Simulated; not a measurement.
# Li3GdBi2, HSE06: a self-consistent calculation at fixed positions

Program: an electronic-structure code (development build), plane waves with its own PAW datasets. The cell is strained, with displaced atoms. It was generated, and needn't be a real material.

## Input

Lengths are in Å, energies in eV and positions fractional. Keys for the starting density, mixing and convergence are left out.

```yaml
crystal:
  lattice:
    - [4.496643, 0.041161, 0.069635]
    - [-2.212675, 3.979438, 0.020028]
    - [0.11048, 0.100478, 7.267908]
  atoms:
    - { symbol: Li, position: [0.312218, 0.645583, 0.64681] }
    - { symbol: Li, position: [0.602683, 0.330359, 0.348546] }
    - { symbol: Li, position: [0.021121, 0.028801, 0.508078] }
    - { symbol: Gd, position: [0.992451, 0.021002, 0.029082], spin: 7.0 }
    - { symbol: Bi, position: [0.315354, 0.608923, 0.21191] }
    - { symbol: Bi, position: [0.646849, 0.286968, 0.785606] }
kpoints:
  mp_grid: { grid: [3, 3, 2], shift: [0, 0, 0] }
magnetization:
  spin_polarized: true
scf:
  occupations: { method: fermi_dirac }
hamiltonian:
  pseudopotentials: { kind: paw }
  xc: hse06
basis:
  ecutwfc: 420
```

## Result

The hybrid ran on the mesh above. Its free energy and density were then corrected to a 5×5×3 mesh, by adding the change that a PBE run showed between the two meshes.

- Free energy: -34753.1824 eV per cell, -5792.1971 eV per atom (its zero depends on the PAW datasets)
- Valence electrons: 57
- k-points at the start of the run: 10
- Spin: collinear
- Total spin moment of the cell: about 7.1 μB

Electrons near each atom are the smooth valence density's integral over a sphere (radii in Å: Li 1.40, Gd 1.40, Bi 1.40). The spheres may overlap, only waves up to 11 Å⁻¹ are summed, and the values aren't ionic charges. The spin moments are the program's own, from other spheres that don't overlap.

| Atom | Electrons | Spin moment, μB |
|---|---|---|
| Li 1 | 2.71 | -0.01 |
| Li 2 | 2.85 | -0.01 |
| Li 3 | 2.51 | 0.00 |
| Gd 4 | 15.77 | 7.03 |
| Bi 5 | 13.20 | -0.02 |
| Bi 6 | 13.08 | -0.03 |

Long-wave Fourier components of the smooth valence density, as its integral over the cell times exp(-iG·r), in electrons:

| h k l | d, Å | Re | Im |
|---|---|---|---|
| 0 0 1 | 7.263 | 16.0 | -2.72 |
| 0 1 0 | 3.998 | 1.95 | -5.80 |
| 1 0 0 | 3.948 | 1.90 | -1.60 |
| 1 -1 0 | 3.889 | 3.87 | 4.03 |
| 0 0 2 | 3.632 | -5.25 | -4.79 |
| 0 1 1 | 3.544 | 20.3 | 1.05 |
| 1 0 1 | 3.528 | -4.15 | -2.35 |
| 0 1 -1 | 3.463 | -2.88 | -4.38 |
| 1 -1 1 | 3.447 | 20.9 | -3.27 |
| 1 0 -1 | 3.412 | 21.2 | 3.93 |
| 1 -1 -1 | 3.410 | -4.60 | 8.32 |
| 1 0 2 | 2.728 | 9.68 | -3.84 |
| 0 1 2 | 2.725 | 24.7 | -0.62 |
| 1 -1 2 | 2.672 | 25.1 | -3.24 |

This state isn't known to be the ground state.
